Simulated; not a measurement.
# Cu2Se2, PBEsol +U: a self-consistent calculation at fixed positions

Program: an electronic-structure code (development build), plane waves with its own PAW datasets. The cell is a known structure type with other elements put in, at an estimated volume. It was generated, and needn't be a real material.

## Input

Lengths are in Å, energies in eV and positions fractional. Keys for the starting density, mixing and convergence are left out.

```yaml
crystal:
  lattice:
    - [2.82941835, 2.82941835, 0.0]
    - [-2.82941835, 2.82941835, 0.0]
    - [0.0, 0.0, 5.65883671]
  atoms:
    - { symbol: Cu, position: [0.0, 0.0, 0.0], spin: 1.0 }
    - { symbol: Cu, position: [0.5, 0.5, 0.5], spin: 1.0 }
    - { symbol: Se, position: [0.5, 0.0, 0.25] }
    - { symbol: Se, position: [0.0, 0.5, 0.75] }
kpoints:
  mp_grid: { grid: [5, 5, 3], shift: [0.5, 0.5, 0.0] }
magnetization:
  spin_polarized: true
scf:
  occupations: { method: fermi_dirac, width: 0.0569 }
hamiltonian:
  pseudopotentials: { kind: paw }
  xc: pbesol
  hubbard:
    projectors: all-electron-ortho-atomic
    sites: [{ species: Cu, l: d, u_eff: 3.57 }]
basis:
  ecutwfc: 420
```

## Result

- Free energy: -24024.9520 eV per cell, -6006.2380 eV per atom (its zero depends on the PAW datasets)
- Energy extrapolated to zero smearing: -24024.9233 eV per cell
- Valence electrons: 70
- k-points at the start of the run: 12
- Spin: collinear, with every site's spin moment under 0.01 μB

Electrons near each atom are the smooth valence density's integral over a sphere (radii in Å: Cu 1.40, Se 1.40). The spheres may overlap, only waves up to 11 Å⁻¹ are summed, and the values aren't ionic charges.

| Atom | Electrons |
|---|---|
| Cu 1 | 18.42 |
| Cu 2 | 18.42 |
| Se 3 | 14.91 |
| Se 4 | 14.91 |

Long-wave Fourier components of the smooth valence density, as the integral over the cell of the density times exp(-iG·r), in electrons:

| h k l | d, Å | Re | Im |
|---|---|---|---|
| 0 1 1 | 3.267 | 30.1 | -22.8 |
| 0 1 -1 | 3.267 | 30.1 | 22.8 |
| 1 0 1 | 3.267 | 30.1 | 22.8 |
| 1 0 -1 | 3.267 | 30.1 | -22.8 |
| 0 0 2 | 2.829 | 7.51 | 0.00 |
| 1 1 0 | 2.829 | 7.47 | 0.00 |
| 1 -1 0 | 2.829 | 7.47 | 0.00 |
| 1 1 2 | 2.001 | 38.3 | 0.00 |
| 1 1 -2 | 2.001 | 38.3 | 0.00 |
| 1 -1 2 | 2.001 | 38.3 | 0.00 |
| 1 -1 -2 | 2.001 | 38.3 | 0.00 |
| 0 2 0 | 2.001 | 38.4 | 0.00 |
| 2 0 0 | 2.001 | 38.4 | 0.00 |
| 0 1 3 | 1.706 | 19.8 | 13.1 |

This state isn't known to be the ground state.
